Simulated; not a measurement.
# Ni2O8S2, PBE: a self-consistent calculation at fixed positions

Program: an electronic-structure code (development build), plane waves with its own PAW datasets. The cell matches entry 2310652 of the Crystallography Open Database, at 0.993 times its volume per atom.

## Input

Lengths are in Å, energies in eV and positions fractional. Keys for the starting density, mixing and convergence are left out.

```yaml
crystal:
  lattice:
    - [2.57116617, 3.91136471, 0.0]
    - [2.57116617, -3.91136471, 0.0]
    - [0.0, 0.0, -6.32242529]
  atoms:
    - { symbol: Ni, position: [0.0, 0.0, 0.0], spin: 2.0 }
    - { symbol: Ni, position: [0.0, 0.0, 0.5], spin: -2.0 }
    - { symbol: O, position: [0.25, 0.75, 0.98] }
    - { symbol: O, position: [0.75, 0.25, 0.48] }
    - { symbol: O, position: [0.75, 0.25, 0.02] }
    - { symbol: O, position: [0.25, 0.75, 0.52] }
    - { symbol: S, position: [0.35, 0.65, 0.75] }
    - { symbol: S, position: [0.65, 0.35, 0.25] }
    - { symbol: O, position: [0.722, 0.778, 0.75] }
    - { symbol: O, position: [0.278, 0.222, 0.25] }
    - { symbol: O, position: [0.778, 0.722, 0.25] }
    - { symbol: O, position: [0.222, 0.278, 0.75] }
kpoints:
  mp_grid: { grid: [4, 4, 3], shift: [0.0, 0.0, 0.5] }
magnetization:
  spin_polarized: true
scf:
  occupations: { method: fermi_dirac, width: 0.0133 }
hamiltonian:
  pseudopotentials: { kind: paw }
  xc: pbe
basis:
  ecutwfc: 420
```

## Result

- Free energy: -18013.3251 eV per cell, -1501.1104 eV per atom (its zero depends on the PAW datasets)
- Energy extrapolated to zero smearing: -18013.3251 eV per cell
- Valence electrons: 96
- k-points at the start of the run: 17
- Spin: collinear
- Total spin moment of the cell: about 0.0 μB

Electrons near each atom are the smooth valence density's integral over a sphere (radii in Å: Ni 1.38, O 0.95, S 1.32). The spheres may overlap, only waves up to 11 Å⁻¹ are summed, and the values aren't ionic charges. The spin moments are the program's own, from other spheres that don't overlap.

| Atom | Electrons | Spin moment, μB |
|---|---|---|
| Ni 1 | 17.84 | 1.51 |
| Ni 2 | 17.84 | -1.51 |
| O 3 | 5.70 | 0.03 |
| O 4 | 5.70 | -0.03 |
| O 5 | 5.70 | 0.03 |
| O 6 | 5.70 | -0.03 |
| S 7 | 7.66 | 0.00 |
| S 8 | 7.66 | 0.00 |
| O 9 | 5.81 | 0.00 |
| O 10 | 5.81 | 0.00 |
| O 11 | 5.81 | 0.00 |
| O 12 | 5.81 | 0.00 |

Long-wave Fourier components of the smooth valence density, as its integral over the cell times exp(-iG·r), in electrons:

| h k l | d, Å | Re | Im |
|---|---|---|---|
| 0 1 0 | 4.297 | 26.3 | 0.00 |
| 1 0 0 | 4.297 | 26.3 | 0.00 |
| 1 -1 0 | 3.911 | 26.3 | 0.00 |
| 0 1 1 | 3.554 | -7.05 | 0.00 |
| 0 1 -1 | 3.554 | 7.05 | 0.00 |
| 1 0 1 | 3.554 | 7.05 | 0.00 |
| 1 0 -1 | 3.554 | -7.05 | 0.00 |
| 1 -1 1 | 3.326 | -11.3 | 0.00 |
| 1 -1 -1 | 3.326 | 11.3 | 0.00 |
| 0 0 2 | 3.161 | 22.2 | 0.00 |
| 1 1 0 | 2.571 | 27.8 | 0.00 |
| 0 1 2 | 2.546 | 26.7 | 0.00 |
| 0 1 -2 | 2.546 | 26.7 | 0.00 |
| 1 0 2 | 2.546 | 26.7 | 0.00 |

This state isn't known to be the ground state.
